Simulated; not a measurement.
# BP, PBE: a self-consistent calculation at fixed positions

Program: an electronic-structure code (development build), plane waves with its own PAW datasets. The cell is a known structure type with other elements put in, then strained and with its atoms displaced. It was generated, and needn't be a real material.

## Input

Lengths are in Å, energies in eV and positions fractional. Keys for the starting density, mixing and convergence are left out.

```yaml
crystal:
  lattice:
    - [0.001344, 2.240415, 2.249375]
    - [2.249005, -0.003612, 2.254331]
    - [2.252031, 2.248396, -0.006637]
  atoms:
    - { symbol: B, position: [0.028881, 0.964678, 0.997632] }
    - { symbol: P, position: [0.238528, 0.213811, 0.272955] }
kpoints:
  mp_grid: { grid: [7, 7, 7], shift: [0.5, 0.5, 0.5] }
magnetization:
  spin_polarized: false
scf:
  occupations: { method: fermi_dirac, width: 0.0548 }
  lower_state_search: "off"
hamiltonian:
  pseudopotentials: { kind: paw }
  xc: pbe
basis:
  ecutwfc: 420
```

## Result

- Free energy: -912.3196 eV per cell, -456.1598 eV per atom (its zero depends on the PAW datasets)
- Energy extrapolated to zero smearing: -912.3196 eV per cell
- Valence electrons: 8
- k-points at the start of the run: 172
- Spin: not polarised

Electrons near each atom are the smooth valence density's integral over a sphere (radii in Å: B 1.15, P 1.39). The spheres may overlap, only waves up to 11 Å⁻¹ are summed, and the values aren't ionic charges.

| Atom | Electrons |
|---|---|
| B 1 | 3.37 |
| P 2 | 5.27 |

Long-wave Fourier components of the smooth valence density, as its integral over the cell times exp(-iG·r), in electrons:

| h k l | d, Å | Re | Im |
|---|---|---|---|
| 0 0 1 | 2.605 | 1.02 | -1.24 |
| 0 1 0 | 2.601 | 1.44 | -0.96 |
| 1 1 1 | 2.595 | 0.99 | 1.30 |
| 1 0 0 | 2.593 | 1.23 | -1.44 |
| 1 1 0 | 2.255 | 0.09 | -0.19 |
| 0 1 1 | 2.250 | 0.04 | 0.12 |
| 1 0 1 | 2.246 | 0.05 | -0.08 |
| 0 1 -1 | 1.596 | -0.01 | -0.03 |
| 1 0 -1 | 1.593 | 0.01 | -0.06 |
| 1 2 1 | 1.592 | -0.01 | -0.02 |
| 1 1 2 | 1.591 | -0.04 | 0.01 |
| 1 -1 0 | 1.588 | 0.02 | -0.04 |
| 2 1 1 | 1.587 | 0.02 | -0.05 |
| 1 1 -1 | 1.362 | -0.18 | 0.21 |

This state isn't known to be the ground state.
